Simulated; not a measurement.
# Li2Zr4N8, a composed functional: a self-consistent calculation at fixed positions

Program: an electronic-structure code (development build), plane waves with its own PAW datasets. The cell is a known structure type with other elements put in, then strained and with its atoms displaced. It was generated, and needn't be a real material.

## Input

Lengths are in Å, energies in eV and positions fractional. Keys for the starting density, mixing and convergence are left out.

```yaml
crystal:
  lattice:
    - [0.057735, 4.144878, 4.227111]
    - [4.292744, 0.044226, 4.24062]
    - [4.279128, 4.144771, 0.057842]
  atoms:
    - { symbol: Li, position: [0.99782, 0.010431, 0.002656] }
    - { symbol: Li, position: [0.271831, 0.23655, 0.24281] }
    - { symbol: Zr, position: [0.621681, 0.635928, 0.621218] }
    - { symbol: Zr, position: [0.116706, 0.624015, 0.642548] }
    - { symbol: Zr, position: [0.629218, 0.617974, 0.12852] }
    - { symbol: Zr, position: [0.628978, 0.118709, 0.627769] }
    - { symbol: "N", position: [0.39358, 0.396688, 0.370528] }
    - { symbol: "N", position: [0.410175, 0.87254, 0.859293] }
    - { symbol: "N", position: [0.395003, 0.385709, 0.842335] }
    - { symbol: "N", position: [0.863803, 0.391452, 0.87844] }
    - { symbol: "N", position: [0.839955, 0.370482, 0.397303] }
    - { symbol: "N", position: [0.86487, 0.882594, 0.854002] }
    - { symbol: "N", position: [0.365046, 0.846696, 0.40599] }
    - { symbol: "N", position: [0.866075, 0.867739, 0.403985] }
kpoints:
  mp_grid: { grid: [4, 4, 4], shift: [0.5, 0.0, 0.0] }
magnetization:
  spin_polarized: false
scf:
  occupations: { method: fermi_dirac, width: 0.0165 }
  lower_state_search: "off"
hamiltonian:
  pseudopotentials: { kind: paw }
  xc: { exchange: { slater: 0.72, rpw86: 0.28 }, correlation: lyp }
basis:
  ecutwfc: 420
```

## Result

- Free energy: -19731.1773 eV per cell, -1409.3698 eV per atom (its zero depends on the PAW datasets)
- Energy extrapolated to zero smearing: -19731.1701 eV per cell
- Valence electrons: 94
- k-points at the start of the run: 32
- Spin: not polarised

Electrons near each atom are the smooth valence density's integral over a sphere (radii in Å: Li 1.40, Zr 1.40, N 1.02). The spheres may overlap, only waves up to 11 Å⁻¹ are summed, and the values aren't ionic charges.

| Atom | Electrons |
|---|---|
| Li 1 | 3.91 |
| Li 2 | 3.71 |
| Zr 3 | 11.38 |
| Zr 4 | 11.41 |
| Zr 5 | 11.41 |
| Zr 6 | 11.69 |
| N 7 | 4.98 |
| N 8 | 5.03 |
| N 9 | 5.00 |
| N 10 | 4.97 |
| N 11 | 5.00 |
| N 12 | 5.03 |
| N 13 | 5.00 |
| N 14 | 5.01 |

Long-wave Fourier components of the smooth valence density, as its integral over the cell times exp(-iG·r), in electrons:

| h k l | d, Å | Re | Im |
|---|---|---|---|
| 1 1 1 | 4.904 | -12.8 | -12.5 |
| 0 1 0 | 4.835 | -10.9 | 11.7 |
| 1 0 0 | 4.816 | -12.3 | 13.2 |
| 0 0 1 | 4.815 | -12.1 | 13.3 |
| 0 1 1 | 4.256 | -2.07 | -0.41 |
| 1 1 0 | 4.204 | 1.60 | 0.10 |
| 1 0 1 | 4.122 | 0.40 | 0.14 |
| 1 2 1 | 3.017 | 4.25 | 0.68 |
| 1 1 2 | 2.977 | 4.20 | -2.07 |
| 1 0 -1 | 2.966 | 4.46 | -0.64 |
| 2 1 1 | 2.959 | 4.56 | -0.33 |
| 1 -1 0 | 2.946 | 4.03 | 0.20 |
| 0 1 -1 | 2.928 | 4.15 | -2.31 |
| 1 2 2 | 2.578 | 9.33 | -8.47 |

This state isn't known to be the ground state.
